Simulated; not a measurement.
# Si8Ho4Cr8, PBE: a self-consistent calculation at fixed positions

Program: an electronic-structure code (development build), plane waves with its own PAW datasets. The cell is a slab in vacuum. It was generated, and needn't be a real material.

## Input

Lengths are in Å, energies in eV and positions fractional. Keys for the starting density, mixing and convergence are left out.

```yaml
crystal:
  lattice:
    - [3.855355, 0.0, 0.0]
    - [0.045203, -3.844661, 0.0]
    - [0.0, 0.0, 34.055776]
  atoms:
    - { symbol: Si, position: [0.429177, 0.448113, 0.016014] }
    - { symbol: Si, position: [0.965264, 0.923147, 0.170145] }
    - { symbol: Si, position: [0.406499, 0.438858, 0.333034] }
    - { symbol: Si, position: [0.917823, 0.958097, 0.486483] }
    - { symbol: Si, position: [0.913228, 0.013429, 0.102051] }
    - { symbol: Si, position: [0.455594, 0.455583, 0.257458] }
    - { symbol: Si, position: [0.898129, 0.98339, 0.41296] }
    - { symbol: Si, position: [0.360228, 0.438283, 0.561811] }
    - { symbol: Ho, position: [0.43669, 0.448123, 0.138774] }
    - { symbol: Ho, position: [0.966475, 0.95792, 0.29402] }
    - { symbol: Ho, position: [0.4032, 0.47162, 0.447545] }
    - { symbol: Ho, position: [0.885696, 0.959024, 0.606056] }
    - { symbol: Cr, position: [0.478387, 0.96125, 0.063763] }
    - { symbol: Cr, position: [0.939254, 0.408285, 0.218299] }
    - { symbol: Cr, position: [0.432732, 0.988931, 0.36812] }
    - { symbol: Cr, position: [0.933262, 0.407561, 0.529048] }
    - { symbol: Cr, position: [0.946556, 0.47744, 0.056318] }
    - { symbol: Cr, position: [0.391141, 0.874058, 0.2172] }
    - { symbol: Cr, position: [0.910726, 0.456124, 0.378881] }
    - { symbol: Cr, position: [0.42323, 0.941998, 0.534031] }
kpoints:
  mp_grid: { grid: [5, 5, 1], shift: [0.5, 0.5, 0.0] }
magnetization:
  spin_polarized: false
scf:
  occupations: { method: fermi_dirac }
  lower_state_search: "off"
hamiltonian:
  pseudopotentials: { kind: paw }
  xc: pbe
basis:
  ecutwfc: 420
```

## Result

- Free energy: -77375.7800 eV per cell, -3868.7890 eV per atom (its zero depends on the PAW datasets)
- Energy extrapolated to zero smearing: -77374.2033 eV per cell
- Valence electrons: 228
- k-points at the start of the run: 13
- Spin: not polarised

Electrons near each atom are the smooth valence density's integral over a sphere (radii in Å: Si 1.40, Ho 1.40, Cr 1.40). The spheres may overlap, only waves up to 11 Å⁻¹ are summed, and the values aren't ionic charges.

| Atom | Electrons |
|---|---|
| Si 1 | 3.31 |
| Si 2 | 3.75 |
| Si 3 | 3.94 |
| Si 4 | 3.70 |
| Si 5 | 3.98 |
| Si 6 | 3.97 |
| Si 7 | 4.00 |
| Si 8 | 4.46 |
| Ho 9 | 19.08 |
| Ho 10 | 19.04 |
| Ho 11 | 19.04 |
| Ho 12 | 18.93 |
| Cr 13 | 13.65 |
| Cr 14 | 13.65 |
| Cr 15 | 13.84 |
| Cr 16 | 13.99 |
| Cr 17 | 13.56 |
| Cr 18 | 13.76 |
| Cr 19 | 13.83 |
| Cr 20 | 13.91 |

Long-wave Fourier components of the smooth valence density, as its integral over the cell times exp(-iG·r), in electrons:

| h k l | d, Å | Re | Im |
|---|---|---|---|
| 0 0 1 | 34.056 | -48.0 | -96.5 |
| 0 0 2 | 17.028 | 25.1 | -32.4 |
| 0 0 3 | 11.352 | -14.2 | -2.41 |
| 0 0 4 | 8.514 | -8.10 | -31.1 |
| 0 0 5 | 6.811 | 12.1 | -4.41 |
| 0 0 6 | 5.676 | -21.5 | -25.4 |
| 0 0 7 | 4.865 | -15.7 | -2.44 |
| 0 0 8 | 4.257 | -3.23 | -4.09 |
| 1 0 0 | 3.855 | 0.87 | -1.99 |
| 0 1 0 | 3.845 | -0.12 | -2.35 |
| 1 0 1 | 3.831 | -22.4 | 3.55 |
| 1 0 -1 | 3.831 | -0.04 | -10.1 |
| 0 1 1 | 3.820 | -14.7 | 11.4 |
| 0 1 -1 | 3.820 | -10.1 | -10.6 |

This state isn't known to be the ground state.
